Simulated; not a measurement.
# In8Li3Ru4, PBE: a self-consistent calculation at fixed positions

Program: an electronic-structure code (development build), plane waves with its own PAW datasets. The cell is a crystal's, with a point defect. It was generated, and needn't be a real material.

## Input

Lengths are in Å, energies in eV and positions fractional. Keys for the starting density, mixing and convergence are left out.

```yaml
crystal:
  lattice:
    - [-3.260719, -0.015643, 3.151183]
    - [3.173594, -6.330132, 3.095344]
    - [3.130363, 6.255615, 2.989541]
  atoms:
    - { symbol: In, position: [0.969175, 0.126472, 0.373275] }
    - { symbol: In, position: [0.990143, 0.625627, 0.874786] }
    - { symbol: In, position: [0.489046, 0.129155, 0.875686] }
    - { symbol: In, position: [0.512297, 0.607212, 0.383842] }
    - { symbol: In, position: [0.00513, 0.37231, 0.124236] }
    - { symbol: In, position: [0.012558, 0.879649, 0.63442] }
    - { symbol: In, position: [0.473524, 0.38136, 0.619796] }
    - { symbol: In, position: [0.527009, 0.888819, 0.119501] }
    - { symbol: Li, position: [0.027299, 0.49735, 0.510506] }
    - { symbol: Li, position: [0.516565, 0.999684, 0.508683] }
    - { symbol: Li, position: [0.52832, 0.499235, 0.016082] }
    - { symbol: Ru, position: [0.01952, 0.265074, 0.752972] }
    - { symbol: Ru, position: [0.012638, 0.752302, 0.233352] }
    - { symbol: Ru, position: [0.521966, 0.252911, 0.238685] }
    - { symbol: Ru, position: [0.528572, 0.754134, 0.749958] }
kpoints:
  mp_grid: { grid: [4, 3, 3], shift: [0.5, 0.0, 0.5] }
magnetization:
  spin_polarized: false
scf:
  occupations: { method: fermi_dirac }
  lower_state_search: "off"
hamiltonian:
  pseudopotentials: { kind: paw }
  xc: pbe
basis:
  ecutwfc: 420
```

## Result

- Free energy: -68911.1534 eV per cell, -4594.0769 eV per atom (its zero depends on the PAW datasets)
- Energy extrapolated to zero smearing: -68911.0571 eV per cell
- Valence electrons: 177
- k-points at the start of the run: 18
- Spin: not polarised

Electrons near each atom are the smooth valence density's integral over a sphere (radii in Å: In 1.40, Li 1.40, Ru 1.40). The spheres may overlap, only waves up to 11 Å⁻¹ are summed, and the values aren't ionic charges.

| Atom | Electrons |
|---|---|
| In 1 | 11.71 |
| In 2 | 11.78 |
| In 3 | 11.72 |
| In 4 | 11.74 |
| In 5 | 11.73 |
| In 6 | 11.64 |
| In 7 | 11.76 |
| In 8 | 11.70 |
| Li 9 | 3.17 |
| Li 10 | 3.01 |
| Li 11 | 3.09 |
| Ru 12 | 15.34 |
| Ru 13 | 15.23 |
| Ru 14 | 15.43 |
| Ru 15 | 15.37 |

Long-wave Fourier components of the smooth valence density, as its integral over the cell times exp(-iG·r), in electrons:

| h k l | d, Å | Re | Im |
|---|---|---|---|
| 0 1 0 | 7.245 | -4.12 | -2.01 |
| 0 0 1 | 7.130 | 0.40 | 1.05 |
| 0 1 -1 | 6.292 | 2.07 | 0.97 |
| 1 0 0 | 4.532 | -2.01 | 3.28 |
| 0 1 1 | 4.378 | -2.37 | -0.07 |
| 1 -1 0 | 3.885 | 0.35 | 1.02 |
| 1 0 -1 | 3.882 | -4.84 | 0.84 |
| 0 2 -1 | 3.808 | -3.99 | 1.90 |
| 1 1 0 | 3.800 | -5.17 | 3.30 |
| 1 0 1 | 3.769 | 3.71 | 1.59 |
| 0 1 -2 | 3.758 | -4.38 | 0.85 |
| 1 1 -1 | 3.690 | -44.0 | 9.32 |
| 1 -1 1 | 3.664 | -38.4 | 1.09 |
| 0 2 0 | 3.623 | -35.0 | 3.64 |

This state isn't known to be the ground state.
